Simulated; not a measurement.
# OCH4, LC-ωPBE: a self-consistent calculation at fixed positions

Program: an electronic-structure code (development build), plane waves with its own PAW datasets. The system is an isolated atom, molecule or cluster in a periodic box.

## Input

Lengths are in Å, energies in eV and positions fractional. Keys for the starting density, mixing and convergence are left out.

```yaml
crystal:
  lattice:
    - [12.14286, 0.0, 0.0]
    - [0.0, 12.246916, 0.0]
    - [0.0, 0.0, 12.984546]
  atoms:
    - { symbol: O, position: [0.504502083, 0.424821674, 0.472564516] }
    - { symbol: C, position: [0.503431696, 0.524115953, 0.518555408] }
    - { symbol: H, position: [0.512522383, 0.430748027, 0.400688279] }
    - { symbol: H, position: [0.510556371, 0.523695285, 0.599311721] }
    - { symbol: H, position: [0.571537862, 0.575178326, 0.501553786] }
    - { symbol: H, position: [0.428462138, 0.564004466, 0.511576751] }
kpoints:
  mp_grid: { grid: [1, 1, 1], shift: [0, 0, 0] }
magnetization:
  spin_polarized: false
scf:
  occupations: { method: fixed }
hamiltonian:
  pseudopotentials: { kind: paw }
  xc: lc_wpbe
basis:
  ecutwfc: 420
```

## Result

- Free energy: -883.6011 eV per cell, -147.2669 eV per atom (its zero depends on the PAW datasets)
- Valence electrons: 14
- k-points at the start of the run: 1
- Spin: not polarised

Electrons near each atom are the smooth valence density's integral over a sphere (radii in Å: O 0.95, C 1.06, H 0.66). The spheres may overlap, only waves up to 11 Å⁻¹ are summed, and the values aren't ionic charges.

| Atom | Electrons |
|---|---|
| O 1 | 6.08 |
| C 2 | 5.09 |
| H 3 | 1.13 |
| H 4 | 0.94 |
| H 5 | 0.93 |
| H 6 | 0.96 |

Long-wave Fourier components of the smooth valence density, as its integral over the cell times exp(-iG·r), in electrons:

| h k l | d, Å | Re | Im |
|---|---|---|---|
| 0 0 1 | 12.985 | -13.3 | -0.41 |
| 0 1 0 | 12.247 | -12.6 | -1.65 |
| 1 0 0 | 12.143 | -13.4 | 0.37 |
| 0 1 1 | 8.909 | 11.1 | 1.84 |
| 0 1 -1 | 8.909 | 12.8 | 1.30 |
| 1 0 1 | 8.869 | 12.8 | 0.07 |
| 1 0 -1 | 8.869 | 12.7 | -0.75 |
| 1 1 0 | 8.623 | 12.2 | 1.36 |
| 1 -1 0 | 8.623 | 12.1 | -2.01 |
| 1 1 1 | 7.183 | -10.8 | -1.59 |
| 1 1 -1 | 7.183 | -12.3 | -1.01 |
| 1 -1 1 | 7.183 | -12.2 | 1.65 |
| 1 -1 -1 | 7.183 | -10.6 | 2.15 |
| 0 0 2 | 6.492 | 11.3 | 0.84 |

This state isn't known to be the ground state.
